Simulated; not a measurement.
# Y2Pd4Si4, r2SCAN: a self-consistent calculation at fixed positions

Program: an electronic-structure code (development build), plane waves with its own PAW datasets. The cell is strained, with displaced atoms. It was generated, and needn't be a real material.

## Input

Lengths are in Å, energies in eV and positions fractional. Keys for the starting density, mixing and convergence are left out.

```yaml
crystal:
  lattice:
    - [-2.103043, 1.853501, 4.839617]
    - [4.106849, 0.02261, -0.051068]
    - [2.148262, 6.109214, -5.050641]
  atoms:
    - { symbol: "Y", position: [0.007262, 0.999953, 0.002543] }
    - { symbol: "Y", position: [0.488937, 0.003701, 0.504098] }
    - { symbol: Pd, position: [0.127628, 0.287866, 0.624327] }
    - { symbol: Pd, position: [0.617482, 0.240797, 0.118639] }
    - { symbol: Pd, position: [0.390836, 0.749002, 0.876571] }
    - { symbol: Pd, position: [0.861138, 0.750847, 0.361704] }
    - { symbol: Si, position: [0.074894, 0.386721, 0.313113] }
    - { symbol: Si, position: [0.573563, 0.353055, 0.81622] }
    - { symbol: Si, position: [0.449679, 0.659838, 0.185442] }
    - { symbol: Si, position: [0.951694, 0.616258, 0.690439] }
kpoints:
  mp_grid: { grid: [4, 5, 3], shift: [0.5, 0.5, 0.5] }
magnetization:
  spin_polarized: false
scf:
  occupations: { method: fermi_dirac }
  lower_state_search: "off"
hamiltonian:
  pseudopotentials: { kind: paw }
  xc: r2scan
basis:
  ecutwfc: 500
```

## Result

- Free energy: -38227.0176 eV per cell, -3822.7018 eV per atom (its zero depends on the PAW datasets)
- Energy extrapolated to zero smearing: -38226.9536 eV per cell
- Valence electrons: 110
- k-points at the start of the run: 30
- Spin: not polarised

Electrons near each atom are the smooth valence density's integral over a sphere (radii in Å: Y 1.40, Pd 1.40, Si 1.40). The spheres may overlap, only waves up to 11 Å⁻¹ are summed, and the values aren't ionic charges.

| Atom | Electrons |
|---|---|
| Y 1 | 8.89 |
| Y 2 | 8.88 |
| Pd 3 | 17.85 |
| Pd 4 | 17.90 |
| Pd 5 | 17.89 |
| Pd 6 | 17.86 |
| Si 7 | 3.87 |
| Si 8 | 4.01 |
| Si 9 | 4.28 |
| Si 10 | 3.98 |

Long-wave Fourier components of the smooth valence density, as its integral over the cell times exp(-iG·r), in electrons:

| h k l | d, Å | Re | Im |
|---|---|---|---|
| 0 0 1 | 7.500 | 1.71 | -0.52 |
| 1 0 0 | 4.901 | -2.64 | 0.35 |
| 1 0 -1 | 4.861 | -44.5 | 2.03 |
| 1 -1 -1 | 3.816 | 11.2 | 1.11 |
| 0 0 2 | 3.750 | 7.26 | -0.61 |
| 0 1 0 | 3.749 | 5.92 | 0.36 |
| 1 0 1 | 3.615 | 7.71 | 0.52 |
| 0 1 1 | 3.571 | 4.31 | -2.34 |
| 1 -1 0 | 3.570 | -1.27 | 2.99 |
| 1 0 -2 | 3.568 | -0.07 | -0.79 |
| 1 -1 -2 | 3.254 | -2.13 | -3.92 |
| 0 1 -1 | 3.172 | 1.39 | 3.09 |
| 0 1 2 | 2.871 | -30.9 | -1.35 |
| 1 -1 1 | 2.842 | -30.9 | -3.76 |

This state isn't known to be the ground state.
